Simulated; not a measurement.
# O3EuV, BLYP: a self-consistent calculation at fixed positions

Program: an electronic-structure code (development build), plane waves with its own PAW datasets. The cell is a known structure type with other elements put in, at an estimated volume. It was generated, and needn't be a real material.

## Input

Lengths are in Å, energies in eV and positions fractional. Keys for the starting density, mixing and convergence are left out.

```yaml
crystal:
  lattice:
    - [3.959968, 0.0, 0.0]
    - [0.0, 3.959968, 0.0]
    - [0.0, 0.0, 3.959968]
  atoms:
    - { symbol: O, position: [0.5, 0.5, 0.0] }
    - { symbol: O, position: [0.0, 0.5, 0.5] }
    - { symbol: O, position: [0.5, 0.0, 0.5] }
    - { symbol: Eu, position: [0.0, 0.0, 0.0], spin: 7, spin_axis: [0.0, 0.0, 1.0] }
    - { symbol: V, position: [0.5, 0.5, 0.5], spin: -2, spin_axis: [0.0, 0.0, 1.0] }
kpoints:
  mp_grid: { grid: [5, 5, 5], shift: [0.0, 0.0, 0.0] }
magnetization:
  noncollinear: true
  spin_orbit: false
scf:
  occupations: { method: fermi_dirac }
hamiltonian:
  pseudopotentials: { kind: paw }
  xc: blyp
basis:
  ecutwfc: 420
```

## Result

- Free energy: -13421.2985 eV per cell, -2684.2597 eV per atom (its zero depends on the PAW datasets)
- Energy extrapolated to zero smearing: -13421.2206 eV per cell
- Valence electrons: 48
- k-points at the start of the run: 10
- Spin: spinor wavefunctions
- Total spin moment of the cell: about (0.0, 0.0, 5.7) μB

Electrons near each atom are the smooth valence density's integral over a sphere (radii in Å: O 0.95, Eu 1.40, V 1.40). The spheres may overlap, only waves up to 11 Å⁻¹ are summed, and the values aren't ionic charges. The spin moments are the program's own, under a smooth weight round each atom that overlaps its neighbours', so an atom can show some of a neighbour's spin and they needn't add up to the total.

| Atom | Electrons | Spin moment (x, y, z), μB |
|---|---|---|
| O 1 | 5.70 | 0.00, 0.00, -0.08 |
| O 2 | 5.70 | 0.00, 0.00, -0.08 |
| O 3 | 5.70 | 0.00, 0.00, -0.08 |
| Eu 4 | 14.67 | 0.00, 0.00, 6.30 |
| V 5 | 12.99 | 0.00, 0.00, -0.84 |

Long-wave Fourier components of the smooth valence density, as its integral over the cell times exp(-iG·r), in electrons:

| h k l | d, Å | Re | Im |
|---|---|---|---|
| 0 0 1 | 3.960 | -2.99 | 0.00 |
| 0 1 0 | 3.960 | -2.99 | 0.00 |
| 1 0 0 | 3.960 | -2.99 | 0.00 |
| 0 1 1 | 2.800 | 12.6 | 0.00 |
| 0 1 -1 | 2.800 | 12.6 | 0.00 |
| 1 0 1 | 2.800 | 12.6 | 0.00 |
| 1 0 -1 | 2.800 | 12.6 | 0.00 |
| 1 1 0 | 2.800 | 12.6 | 0.00 |
| 1 -1 0 | 2.800 | 12.6 | 0.00 |
| 1 1 1 | 2.286 | 11.5 | 0.00 |
| 1 1 -1 | 2.286 | 11.5 | 0.00 |
| 1 -1 1 | 2.286 | 11.5 | 0.00 |
| 1 -1 -1 | 2.286 | 11.5 | 0.00 |
| 0 0 2 | 1.980 | 20.5 | 0.00 |

This state isn't known to be the ground state.
